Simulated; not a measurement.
# N2Pr2Cr2, PBE: a self-consistent calculation at fixed positions

Program: an electronic-structure code (development build), plane waves with its own PAW datasets. The cell is a known structure type with other elements put in, at an estimated volume. It was generated, and needn't be a real material.

## Input

Lengths are in Å, energies in eV and positions fractional. Keys for the starting density, mixing and convergence are left out.

```yaml
crystal:
  lattice:
    - [3.45876, 0.0, 0.0]
    - [0.0, 3.45876, 0.0]
    - [0.0, 0.0, 8.417416]
  atoms:
    - { symbol: "N", position: [0.0, 0.5, 0.35] }
    - { symbol: "N", position: [0.5, 0.0, 0.65] }
    - { symbol: Pr, position: [0.0, 0.5, 0.669] }
    - { symbol: Pr, position: [0.5, 0.0, 0.331] }
    - { symbol: Cr, position: [0.0, 0.5, 0.088] }
    - { symbol: Cr, position: [0.5, 0.0, 0.912] }
kpoints:
  mp_grid: { grid: [5, 5, 2], shift: [0.5, 0.5, 0.5] }
magnetization:
  spin_polarized: false
scf:
  occupations: { method: fermi_dirac }
  lower_state_search: "off"
hamiltonian:
  pseudopotentials: { kind: paw }
  xc: pbe
basis:
  ecutwfc: 420
```

## Result

- Free energy: -21394.5737 eV per cell, -3565.7623 eV per atom (its zero depends on the PAW datasets)
- Energy extrapolated to zero smearing: -21394.2412 eV per cell
- Valence electrons: 64
- k-points at the start of the run: 6
- Spin: not polarised

Electrons near each atom are the smooth valence density's integral over a sphere (radii in Å: N 1.02, Pr 1.40, Cr 1.40). The spheres may overlap, only waves up to 11 Å⁻¹ are summed, and the values aren't ionic charges.

| Atom | Electrons |
|---|---|
| N 1 | 4.79 |
| N 2 | 4.79 |
| Pr 3 | 10.53 |
| Pr 4 | 10.53 |
| Cr 5 | 13.03 |
| Cr 6 | 13.03 |

Long-wave Fourier components of the smooth valence density, as its integral over the cell times exp(-iG·r), in electrons:

| h k l | d, Å | Re | Im |
|---|---|---|---|
| 0 0 1 | 8.417 | 5.68 | 0.00 |
| 0 0 2 | 4.209 | -1.07 | 0.00 |
| 0 1 1 | 3.199 | 0.00 | 5.35 |
| 0 1 -1 | 3.199 | 0.00 | -5.35 |
| 1 0 1 | 3.199 | 0.00 | -5.35 |
| 1 0 -1 | 3.199 | 0.00 | 5.35 |
| 0 0 3 | 2.806 | 14.7 | 0.00 |
| 0 1 2 | 2.672 | 0.00 | 17.2 |
| 0 1 -2 | 2.672 | 0.00 | -17.2 |
| 1 0 2 | 2.672 | 0.00 | -17.2 |
| 1 0 -2 | 2.672 | 0.00 | 17.2 |
| 1 1 0 | 2.446 | -29.2 | 0.00 |
| 1 -1 0 | 2.446 | -29.2 | 0.00 |
| 1 1 1 | 2.349 | -6.40 | 0.00 |

This state isn't known to be the ground state.
